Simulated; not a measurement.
# La4Zn10Pb2, PBE: a self-consistent calculation at fixed positions

Program: an electronic-structure code (development build), plane waves with its own PAW datasets. The cell is a crystal's, with a point defect. It was generated, and needn't be a real material.

## Input

Lengths are in Å, energies in eV and positions fractional. Keys for the starting density, mixing and convergence are left out.

```yaml
crystal:
  lattice:
    - [4.633967, 0.049093, 0.00494]
    - [2.226249, -8.451742, 0.06669]
    - [-0.009946, 0.069968, -9.386195]
  atoms:
    - { symbol: La, position: [0.791876, 0.400221, 0.747944] }
    - { symbol: La, position: [0.204989, 0.583847, 0.257732] }
    - { symbol: La, position: [0.01553, 0.980574, 0.97866] }
    - { symbol: La, position: [0.974208, 0.010196, 0.502102] }
    - { symbol: Zn, position: [0.448607, 0.153548, 0.759645] }
    - { symbol: Pb, position: [0.570705, 0.894162, 0.255896] }
    - { symbol: Zn, position: [0.149629, 0.65328, 0.893212] }
    - { symbol: Zn, position: [0.850208, 0.370301, 0.375858] }
    - { symbol: Zn, position: [0.818156, 0.384334, 0.115234] }
    - { symbol: Pb, position: [0.214698, 0.633067, 0.604348] }
    - { symbol: Zn, position: [0.35632, 0.29926, 0.977251] }
    - { symbol: Zn, position: [0.677792, 0.686912, 0.49025] }
    - { symbol: Zn, position: [0.670595, 0.69989, 0.02715] }
    - { symbol: Zn, position: [0.30806, 0.332741, 0.508175] }
    - { symbol: Zn, position: [0.610475, 0.754736, 0.763079] }
    - { symbol: Zn, position: [0.335882, 0.233447, 0.266458] }
kpoints:
  mp_grid: { grid: [4, 2, 2], shift: [0.0, 0.0, 0.5] }
magnetization:
  spin_polarized: false
scf:
  occupations: { method: fermi_dirac }
  lower_state_search: "off"
hamiltonian:
  pseudopotentials: { kind: paw }
  xc: pbe
basis:
  ecutwfc: 420
```

## Result

- Free energy: -82007.1273 eV per cell, -5125.4455 eV per atom (its zero depends on the PAW datasets)
- Energy extrapolated to zero smearing: -82006.9678 eV per cell
- Valence electrons: 192
- k-points at the start of the run: 8
- Spin: not polarised

Electrons near each atom are the smooth valence density's integral over a sphere (radii in Å: La 1.40, Zn 1.40, Pb 1.40). The spheres may overlap, only waves up to 11 Å⁻¹ are summed, and the values aren't ionic charges.

| Atom | Electrons |
|---|---|
| La 1 | 8.21 |
| La 2 | 8.26 |
| La 3 | 8.11 |
| La 4 | 8.14 |
| Zn 5 | 11.21 |
| Pb 6 | 12.18 |
| Zn 7 | 11.33 |
| Zn 8 | 11.41 |
| Zn 9 | 11.23 |
| Pb 10 | 12.35 |
| Zn 11 | 11.23 |
| Zn 12 | 11.40 |
| Zn 13 | 11.32 |
| Zn 14 | 11.40 |
| Zn 15 | 11.29 |
| Zn 16 | 11.26 |

Long-wave Fourier components of the smooth valence density, as its integral over the cell times exp(-iG·r), in electrons:

| h k l | d, Å | Re | Im |
|---|---|---|---|
| 0 0 1 | 9.385 | -1.80 | -1.14 |
| 0 1 0 | 8.474 | -27.4 | 1.88 |
| 0 1 -1 | 6.337 | 17.1 | 2.46 |
| 0 1 1 | 6.243 | -9.34 | 2.02 |
| 0 0 2 | 4.693 | 4.93 | 7.42 |
| 1 0 0 | 4.494 | -15.8 | -0.77 |
| 1 1 0 | 4.445 | -28.2 | 1.23 |
| 0 2 0 | 4.237 | -35.0 | 2.21 |
| 0 1 -2 | 4.132 | -14.5 | 1.58 |
| 0 1 2 | 4.079 | -6.76 | 10.0 |
| 1 0 1 | 4.056 | 5.27 | -0.76 |
| 1 0 -1 | 4.050 | -8.30 | 7.30 |
| 1 1 -1 | 4.027 | 11.4 | -7.87 |
| 1 1 1 | 4.008 | -12.1 | 8.47 |

This state isn't known to be the ground state.
